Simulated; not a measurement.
# Co, r2SCAN: a self-consistent calculation at fixed positions

Program: an electronic-structure code (development build), plane waves with its own PAW datasets. The system is an isolated atom, molecule or cluster in a periodic box.

## Input

Lengths are in Å, energies in eV and positions fractional. Keys for the starting density, mixing and convergence are left out.

```yaml
crystal:
  lattice:
    - [10.936689, 0.0, 0.0]
    - [0.0, 11.599544, 0.0]
    - [0.0, 0.0, 11.428731]
  atoms:
    - { symbol: Co, position: [0.851783, 0.793696, 0.366344] }
kpoints:
  mp_grid: { grid: [1, 1, 1], shift: [0.0, 0.0, 0.0] }
magnetization:
  spin_polarized: false
scf:
  occupations: { method: fermi_dirac }
  lower_state_search: "off"
hamiltonian:
  pseudopotentials: { kind: paw }
  xc: r2scan
basis:
  ecutwfc: 500
```

## Result

- Free energy: -5123.9684 eV per cell, -5123.9684 eV per atom (its zero depends on the PAW datasets)
- Energy extrapolated to zero smearing: -5123.6435 eV per cell
- Valence electrons: 17
- k-points at the start of the run: 1
- Spin: not polarised

Electrons near each atom are the smooth valence density's integral over a sphere (radii in Å: Co 1.39). The spheres may overlap, only waves up to 11 Å⁻¹ are summed, and the values aren't ionic charges.

| Atom | Electrons |
|---|---|
| Co 1 | 15.77 |

Long-wave Fourier components of the smooth valence density, as its integral over the cell times exp(-iG·r), in electrons:

| h k l | d, Å | Re | Im |
|---|---|---|---|
| 0 1 0 | 11.600 | 4.49 | 15.9 |
| 0 0 1 | 11.429 | -11.0 | -12.3 |
| 1 0 0 | 10.937 | 9.85 | 13.2 |
| 0 1 1 | 8.141 | 8.64 | -13.6 |
| 0 1 -1 | 8.141 | -14.5 | -7.11 |
| 1 1 0 | 7.957 | -9.83 | 12.7 |
| 1 -1 0 | 7.957 | 15.0 | -5.74 |
| 1 0 1 | 7.902 | 3.20 | -15.8 |
| 1 0 -1 | 7.902 | -16.0 | -1.47 |
| 1 1 1 | 6.530 | 15.7 | -1.17 |
| 1 1 -1 | 6.530 | -2.86 | -15.4 |
| 1 -1 1 | 6.530 | -14.0 | -7.19 |
| 1 -1 -1 | 6.530 | -5.62 | 14.7 |
| 0 2 0 | 5.800 | -13.2 | 8.05 |

A later search on this cell and these settings reached a state 149 meV per atom lower, so the state above isn't the ground state.
